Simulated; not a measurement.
# Pb4Hf2Se6, revPBE: a self-consistent calculation at fixed positions

Program: an electronic-structure code (development build), plane waves with its own PAW datasets. The cell is a known structure type with other elements put in, at an estimated volume, with no exact symmetry. It was generated, and needn't be a real material.

## Input

Lengths are in Å, energies in eV and positions fractional. Keys for the starting density, mixing and convergence are left out.

```yaml
crystal:
  lattice:
    - [7.86753722, -0.04000688, -0.13241761]
    - [-0.01904196, 3.85216033, -0.04285657]
    - [-1.49723957, -0.10956348, 10.31001868]
  atoms:
    - { symbol: Pb, position: [0.065976, 0.314573, 0.643079] }
    - { symbol: Pb, position: [0.959041, 0.749412, 0.340976] }
    - { symbol: Pb, position: [0.747265, 0.219024, 0.00053] }
    - { symbol: Pb, position: [0.244188, 0.731791, 0.990652] }
    - { symbol: Hf, position: [0.410114, 0.264223, 0.343372] }
    - { symbol: Hf, position: [0.575454, 0.73652, 0.651898] }
    - { symbol: Se, position: [0.119462, 0.153655, 0.19111] }
    - { symbol: Se, position: [0.882219, 0.749577, 0.832162] }
    - { symbol: Se, position: [0.475908, 0.314212, 0.787377] }
    - { symbol: Se, position: [0.564954, 0.749634, 0.210487] }
    - { symbol: Se, position: [0.685245, 0.285959, 0.507102] }
    - { symbol: Se, position: [0.300739, 0.742343, 0.504124] }
kpoints:
  mp_grid: { grid: [3, 5, 2], shift: [0.0, 0.5, 0.0] }
magnetization:
  spin_polarized: false
scf:
  occupations: { method: fermi_dirac }
  lower_state_search: "off"
hamiltonian:
  pseudopotentials: { kind: paw }
  xc: revpbe
basis:
  ecutwfc: 420
```

## Result

- Free energy: -111975.9972 eV per cell, -9331.3331 eV per atom (its zero depends on the PAW datasets)
- Energy extrapolated to zero smearing: -111975.8815 eV per cell
- Valence electrons: 204
- k-points at the start of the run: 16
- Spin: not polarised

Electrons near each atom are the smooth valence density's integral over a sphere (radii in Å: Pb 1.40, Hf 1.40, Se 1.40). The spheres may overlap, only waves up to 11 Å⁻¹ are summed, and the values aren't ionic charges.

| Atom | Electrons |
|---|---|
| Pb 1 | 11.88 |
| Pb 2 | 11.96 |
| Pb 3 | 11.90 |
| Pb 4 | 11.87 |
| Hf 5 | 23.95 |
| Hf 6 | 24.16 |
| Se 7 | 15.14 |
| Se 8 | 15.03 |
| Se 9 | 15.25 |
| Se 10 | 15.03 |
| Se 11 | 15.28 |
| Se 12 | 15.29 |

Long-wave Fourier components of the smooth valence density, as its integral over the cell times exp(-iG·r), in electrons:

| h k l | d, Å | Re | Im |
|---|---|---|---|
| 0 0 1 | 10.281 | -27.5 | -0.28 |
| 1 0 0 | 7.766 | -35.3 | -0.62 |
| 1 0 -1 | 6.739 | 45.7 | 8.40 |
| 1 0 1 | 5.768 | 0.72 | 1.06 |
| 0 0 2 | 5.141 | -15.4 | 0.33 |
| 1 0 -2 | 4.644 | 3.59 | -3.83 |
| 1 0 2 | 4.001 | 12.3 | 3.48 |
| 2 0 0 | 3.883 | 20.0 | -8.55 |
| 0 1 0 | 3.851 | -7.73 | 4.39 |
| 2 0 -1 | 3.842 | -16.5 | -0.76 |
| 0 1 -1 | 3.634 | 25.0 | 16.2 |
| 0 1 1 | 3.580 | -6.08 | -11.5 |
| 1 -1 0 | 3.469 | 16.9 | -4.84 |
| 2 0 1 | 3.454 | -10.2 | 4.75 |

This state isn't known to be the ground state.
